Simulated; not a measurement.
# YGe2Rh2, a composed functional: a self-consistent calculation at fixed positions

Program: an electronic-structure code (development build), plane waves with its own PAW datasets. The cell is strained, with displaced atoms. It was generated, and needn't be a real material.

## Input

Lengths are in Å, energies in eV and positions fractional. Keys for the starting density, mixing and convergence are left out.

```yaml
crystal:
  lattice:
    - [0.119947, 4.190711, 0.008702]
    - [4.286453, 0.119947, -0.058677]
    - [2.276185, 2.144505, -5.194862]
  atoms:
    - { symbol: "Y", position: [0.029226, 0.971783, 0.030768] }
    - { symbol: Ge, position: [0.311793, 0.321826, 0.269688] }
    - { symbol: Ge, position: [0.619419, 0.659547, 0.748052] }
    - { symbol: Rh, position: [0.775163, 0.291928, 0.555492] }
    - { symbol: Rh, position: [0.293032, 0.741485, 0.473326] }
kpoints:
  mp_grid: { grid: [5, 5, 4], shift: [0.5, 0.5, 0.5] }
magnetization:
  spin_polarized: false
scf:
  occupations: { method: fermi_dirac, width: 0.0533 }
  lower_state_search: "off"
hamiltonian:
  pseudopotentials: { kind: paw }
  xc: { exchange: { pbe: 0.68, b88: 0.32 }, correlation: lyp }
basis:
  ecutwfc: 420
```

## Result

- Free energy: -25261.9100 eV per cell, -5052.3820 eV per atom (its zero depends on the PAW datasets)
- Energy extrapolated to zero smearing: -25261.8931 eV per cell
- Valence electrons: 73
- k-points at the start of the run: 50
- Spin: not polarised

Electrons near each atom are the smooth valence density's integral over a sphere (radii in Å: Y 1.40, Ge 1.40, Rh 1.40). The spheres may overlap, only waves up to 11 Å⁻¹ are summed, and the values aren't ionic charges.

| Atom | Electrons |
|---|---|
| Y 1 | 8.80 |
| Ge 2 | 13.49 |
| Ge 3 | 13.41 |
| Rh 4 | 16.56 |
| Rh 5 | 16.51 |

Long-wave Fourier components of the smooth valence density, as its integral over the cell times exp(-iG·r), in electrons:

| h k l | d, Å | Re | Im |
|---|---|---|---|
| 0 0 1 | 5.168 | -21.4 | 1.03 |
| 0 1 1 | 3.994 | -1.38 | -2.20 |
| 0 1 0 | 3.916 | -8.11 | 1.03 |
| 1 0 0 | 3.887 | -7.05 | -3.63 |
| 1 0 1 | 3.873 | -15.7 | -3.68 |
| 1 1 1 | 3.081 | 4.18 | 11.2 |
| 1 -1 0 | 2.911 | 3.01 | 3.45 |
| 0 1 2 | 2.721 | 3.68 | 1.93 |
| 1 0 -1 | 2.667 | 25.3 | 3.42 |
| 1 1 2 | 2.666 | 23.5 | -8.34 |
| 1 0 2 | 2.653 | 23.6 | -4.46 |
| 0 1 -1 | 2.648 | 18.3 | 3.52 |
| 1 1 0 | 2.628 | 14.7 | -8.16 |
| 0 0 2 | 2.584 | 2.32 | -2.56 |

This state isn't known to be the ground state.
